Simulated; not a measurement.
# Cu2Sb2Mg2, a composed functional: a self-consistent calculation at fixed positions

Program: an electronic-structure code (development build), plane waves with its own PAW datasets. The cell is a known structure type with other elements put in, then strained and with its atoms displaced. It was generated, and needn't be a real material.

## Input

Lengths are in Å, energies in eV and positions fractional. Keys for the starting density, mixing and convergence are left out.

```yaml
crystal:
  lattice:
    - [4.138479, 0.008795, -0.002169]
    - [0.008795, 4.138319, 0.003684]
    - [-0.003416, 0.005802, 6.510319]
  atoms:
    - { symbol: Cu, position: [0.016499, 0.032787, 0.982511], spin: 1.0 }
    - { symbol: Cu, position: [0.491085, 0.558294, 0.036793], spin: 1.0 }
    - { symbol: Sb, position: [0.58648, 0.981224, 0.655472], spin: 0.0 }
    - { symbol: Sb, position: [0.969058, 0.544931, 0.333543], spin: 0.0 }
    - { symbol: Mg, position: [0.530788, 0.97669, 0.257666], spin: 0.0 }
    - { symbol: Mg, position: [0.004095, 0.488964, 0.781058], spin: 0.0 }
kpoints:
  mp_grid: { grid: [3, 3, 2], shift: [0, 0, 0] }
magnetization:
  spin_polarized: true
scf:
  occupations: { method: cold, width: 0.0492 }
hamiltonian:
  pseudopotentials: { kind: paw }
  xc: { preset: r2scan0, exx: 0.166 }
basis:
  ecutwfc: 500
```

## Result

The hybrid ran on the mesh above. Its free energy and density were then corrected to a 4×4×3 mesh, by adding the change that an r2SCAN run showed between the two meshes.

- Free energy: -30109.3090 eV per cell, -5018.2182 eV per atom (its zero depends on the PAW datasets)
- Valence electrons: 88
- k-points at the start of the run: 10
- Spin: collinear, with every site's spin moment under 0.01 μB

Electrons near each atom are the smooth valence density's integral over a sphere (radii in Å: Cu 1.40, Sb 1.40, Mg 1.40). The spheres may overlap, only waves up to 11 Å⁻¹ are summed, and the values aren't ionic charges.

| Atom | Electrons |
|---|---|
| Cu 1 | 18.53 |
| Cu 2 | 18.56 |
| Sb 3 | 13.20 |
| Sb 4 | 13.21 |
| Mg 5 | 9.30 |
| Mg 6 | 9.17 |

Long-wave Fourier components of the smooth valence density, as the integral over the cell of the density times exp(-iG·r), in electrons:

| h k l | d, Å | Re | Im |
|---|---|---|---|
| 0 0 1 | 6.510 | 22.5 | -2.76 |
| 1 0 0 | 4.138 | 1.45 | 6.61 |
| 0 1 0 | 4.138 | 1.07 | 7.53 |
| 0 1 1 | 3.495 | 3.15 | 6.76 |
| 1 0 -1 | 3.494 | 2.98 | -10.9 |
| 1 0 1 | 3.491 | 0.98 | -1.94 |
| 0 1 -1 | 3.490 | -6.31 | -6.65 |
| 0 0 2 | 3.255 | 5.91 | -0.51 |
| 1 1 0 | 2.933 | -3.00 | -4.52 |
| 1 -1 0 | 2.920 | -0.50 | 11.8 |
| 1 1 1 | 2.674 | 30.9 | -11.1 |
| 1 1 -1 | 2.673 | 35.0 | -10.0 |
| 1 -1 -1 | 2.666 | 36.3 | 6.74 |
| 1 -1 1 | 2.662 | 27.5 | 5.34 |

This state isn't known to be the ground state.
